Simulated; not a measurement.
# P2Gd6, BLYP: a self-consistent calculation at fixed positions

Program: an electronic-structure code (development build), plane waves with its own PAW datasets. The cell is a known structure type with other elements put in, at an estimated volume. It was generated, and needn't be a real material.

## Input

Lengths are in Å, energies in eV and positions fractional. Keys for the starting density, mixing and convergence are left out.

```yaml
crystal:
  lattice:
    - [5.365747, 0.0, 0.0]
    - [-2.682873, 4.646874, 0.0]
    - [0.0, 0.0, 9.486106]
  atoms:
    - { symbol: P, position: [0.3333, 0.6667, 0.25] }
    - { symbol: P, position: [0.6666, 0.3333, 0.75] }
    - { symbol: Gd, position: [0.0, 0.0, 0.25] }
    - { symbol: Gd, position: [0.0, 0.0, 0.75] }
    - { symbol: Gd, position: [0.3333, 0.6667, 0.583] }
    - { symbol: Gd, position: [0.6666, 0.3333, 0.083] }
    - { symbol: Gd, position: [0.3333, 0.6667, 0.917] }
    - { symbol: Gd, position: [0.6667, 0.3334, 0.417] }
kpoints:
  mp_grid: { grid: [4, 4, 2], shift: [0.0, 0.0, 0.5] }
magnetization:
  spin_polarized: false
scf:
  occupations: { method: fermi_dirac }
  lower_state_search: "off"
hamiltonian:
  pseudopotentials: { kind: paw }
  xc: blyp
basis:
  ecutwfc: 420
```

## Result

- Free energy: -57603.7235 eV per cell, -7200.4654 eV per atom (its zero depends on the PAW datasets)
- Energy extrapolated to zero smearing: -57602.6267 eV per cell
- Valence electrons: 118
- k-points at the start of the run: 16
- Spin: not polarised

Electrons near each atom are the smooth valence density's integral over a sphere (radii in Å: P 1.39, Gd 1.40). The spheres may overlap, only waves up to 11 Å⁻¹ are summed, and the values aren't ionic charges.

| Atom | Electrons |
|---|---|
| P 1 | 4.34 |
| P 2 | 4.34 |
| Gd 3 | 15.88 |
| Gd 4 | 15.88 |
| Gd 5 | 15.92 |
| Gd 6 | 15.92 |
| Gd 7 | 15.92 |
| Gd 8 | 15.92 |

Long-wave Fourier components of the smooth valence density, as its integral over the cell times exp(-iG·r), in electrons:

| h k l | d, Å | Re | Im |
|---|---|---|---|
| 0 0 2 | 4.743 | -6.58 | 0.00 |
| 0 1 0 | 4.647 | -3.28 | 0.00 |
| 1 0 0 | 4.647 | -3.29 | -0.01 |
| 1 -1 0 | 4.647 | -3.30 | -0.01 |
| 0 1 1 | 4.173 | -17.4 | 0.00 |
| 0 1 -1 | 4.173 | 17.5 | -0.01 |
| 1 0 1 | 4.173 | 17.5 | 0.00 |
| 1 0 -1 | 4.173 | -17.5 | 0.00 |
| 1 -1 1 | 4.173 | -17.5 | -0.01 |
| 1 -1 -1 | 4.173 | 17.5 | 0.00 |
| 0 1 2 | 3.319 | -31.9 | 0.00 |
| 0 1 -2 | 3.319 | -31.9 | 0.01 |
| 1 0 2 | 3.319 | -31.9 | 0.00 |
| 1 0 -2 | 3.319 | -31.9 | -0.01 |

This state isn't known to be the ground state.
